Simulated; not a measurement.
# Rb3Zn3Sb2, r2SCAN with spin-orbit coupling: a self-consistent calculation at fixed positions

Program: an electronic-structure code (development build), plane waves with its own PAW datasets. The cell is a known structure type with other elements put in, at an estimated volume. It was generated, and needn't be a real material.

## Input

Lengths are in Å, energies in eV and positions fractional. Keys for the starting density, mixing and convergence are left out.

```yaml
crystal:
  lattice:
    - [3.160651, 5.474407, 0.0]
    - [-3.160651, 5.474407, 0.0]
    - [-3.160651, 1.824799, 7.093438]
  atoms:
    - { symbol: Rb, position: [0.5, 0.0, 0.5] }
    - { symbol: Rb, position: [0.0813, 0.8374, 0.2439] }
    - { symbol: Rb, position: [0.9187, 0.1626, 0.7561] }
    - { symbol: Zn, position: [0.5, 0.5, 0.0] }
    - { symbol: Zn, position: [0.0, 0.5, 0.0] }
    - { symbol: Zn, position: [0.5, 0.0, 0.0] }
    - { symbol: Sb, position: [0.2471, 0.5058, 0.7413] }
    - { symbol: Sb, position: [0.7529, 0.4942, 0.2587] }
kpoints:
  mp_grid: { grid: [4, 4, 3], shift: [0.0, 0.0, 0.0] }
magnetization:
  noncollinear: true
  spin_orbit: true
scf:
  occupations: { method: fermi_dirac }
hamiltonian:
  pseudopotentials: { kind: paw_fr }
  xc: r2scan
basis:
  ecutwfc: 500
```

## Result

- Free energy: -32769.4302 eV per cell, -4096.1788 eV per atom (its zero depends on the PAW datasets)
- Energy extrapolated to zero smearing: -32769.3254 eV per cell
- Valence electrons: 93
- k-points at the start of the run: 17
- Spin: spinor wavefunctions, with every site's spin moment under 0.01 μB

Electrons near each atom are the smooth valence density's integral over a sphere (radii in Å: Rb 1.40, Zn 1.40, Sb 1.40). The spheres may overlap, only waves up to 11 Å⁻¹ are summed, and the values aren't ionic charges.

| Atom | Electrons |
|---|---|
| Rb 1 | 7.44 |
| Rb 2 | 7.48 |
| Rb 3 | 7.48 |
| Zn 4 | 11.20 |
| Zn 5 | 11.20 |
| Zn 6 | 11.20 |
| Sb 7 | 13.21 |
| Sb 8 | 13.21 |

Long-wave Fourier components of the smooth valence density, as its integral over the cell times exp(-iG·r), in electrons:

| h k l | d, Å | Re | Im |
|---|---|---|---|
| 0 0 1 | 7.093 | 25.1 | 0.00 |
| 0 1 1 | 5.302 | -5.09 | 0.00 |
| 1 0 0 | 5.302 | -5.09 | 0.00 |
| 1 1 0 | 5.302 | -5.09 | 0.00 |
| 0 1 0 | 4.868 | -21.3 | 0.00 |
| 1 0 -1 | 4.868 | -21.3 | 0.00 |
| 1 1 1 | 4.868 | -21.3 | 0.00 |
| 0 1 2 | 3.815 | 12.1 | 0.00 |
| 1 0 1 | 3.815 | 12.1 | 0.00 |
| 1 1 -1 | 3.815 | 12.1 | 0.00 |
| 0 0 2 | 3.547 | 2.27 | 0.00 |
| 1 1 2 | 3.360 | -19.6 | 0.00 |
| 1 0 -2 | 3.360 | -19.6 | 0.00 |
| 0 1 -1 | 3.360 | -19.6 | 0.00 |

This state isn't known to be the ground state.
